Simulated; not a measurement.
# Sr2GaTaO6, r2SCAN50: a self-consistent calculation at fixed positions

Program: an electronic-structure code (development build), plane waves with its own PAW datasets. The cell is strained, with displaced atoms. It was generated, and needn't be a real material.

## Input

Lengths are in Å, energies in eV and positions fractional. Keys for the starting density, mixing and convergence are left out.

```yaml
crystal:
  lattice:
    - [0.078311, 5.488372, -0.219157]
    - [5.468478, 0.078311, 0.015216]
    - [2.762621, 2.938507, -3.815553]
  atoms:
    - { symbol: Sr, position: [0.766606, 0.257779, 0.473893] }
    - { symbol: Sr, position: [0.257781, 0.742852, 0.497579] }
    - { symbol: Ga, position: [0.993454, 0.002462, 0.007659] }
    - { symbol: Ta, position: [0.507514, 0.513872, 0.977636] }
    - { symbol: O, position: [0.249254, 0.239358, 0.514419] }
    - { symbol: O, position: [0.757316, 0.75874, 0.477266] }
    - { symbol: O, position: [0.233965, 0.249243, 0.015439] }
    - { symbol: O, position: [0.272898, 0.774877, 0.988902] }
    - { symbol: O, position: [0.759156, 0.736704, 0.000831] }
    - { symbol: O, position: [0.75749, 0.236371, 0.989218] }
kpoints:
  mp_grid: { grid: [3, 2, 3], shift: [0, 0, 0] }
magnetization:
  spin_polarized: false
scf:
  occupations: { method: fermi_dirac }
hamiltonian:
  pseudopotentials: { kind: paw }
  xc: r2scan50
basis:
  ecutwfc: 500
```

## Result

The hybrid ran on the mesh above. Its free energy and density were then corrected to a 4×4×5 mesh, by adding the change that an r2SCAN run showed between the two meshes.

- Free energy: -24253.7821 eV per cell, -2425.3782 eV per atom (its zero depends on the PAW datasets)
- Valence electrons: 82
- k-points at the start of the run: 10
- Spin: not polarised

Electrons near each atom are the smooth valence density's integral over a sphere (radii in Å: Sr 1.40, Ga 1.40, Ta 1.40, O 0.95). The spheres may overlap, only waves up to 11 Å⁻¹ are summed, and the values aren't ionic charges.

| Atom | Electrons |
|---|---|
| Sr 1 | 8.11 |
| Sr 2 | 8.08 |
| Ga 3 | 14.12 |
| Ta 4 | 12.21 |
| O 5 | 5.91 |
| O 6 | 6.02 |
| O 7 | 5.91 |
| O 8 | 5.92 |
| O 9 | 5.89 |
| O 10 | 5.92 |

Long-wave Fourier components of the smooth valence density, as its integral over the cell times exp(-iG·r), in electrons:

| h k l | d, Å | Re | Im |
|---|---|---|---|
| 1 0 1 | 4.585 | 3.12 | -0.79 |
| 0 1 0 | 4.415 | 2.63 | 0.46 |
| 0 1 1 | 4.383 | 2.29 | -1.04 |
| 1 0 0 | 4.239 | 2.72 | 0.84 |
| 1 1 1 | 3.925 | 16.4 | -0.99 |
| 1 -1 0 | 3.813 | 16.4 | 1.90 |
| 0 0 1 | 3.704 | 16.4 | -0.50 |
| 1 1 2 | 2.769 | 13.8 | 1.13 |
| 1 -1 1 | 2.743 | 13.8 | 0.55 |
| 2 0 1 | 2.736 | 13.9 | 1.04 |
| 0 2 1 | 2.733 | 14.1 | -0.16 |
| 1 1 0 | 2.625 | 12.9 | -2.63 |
| 1 -1 -1 | 2.578 | 12.7 | 0.84 |
| 2 1 2 | 2.400 | 2.05 | -0.57 |

This state isn't known to be the ground state.
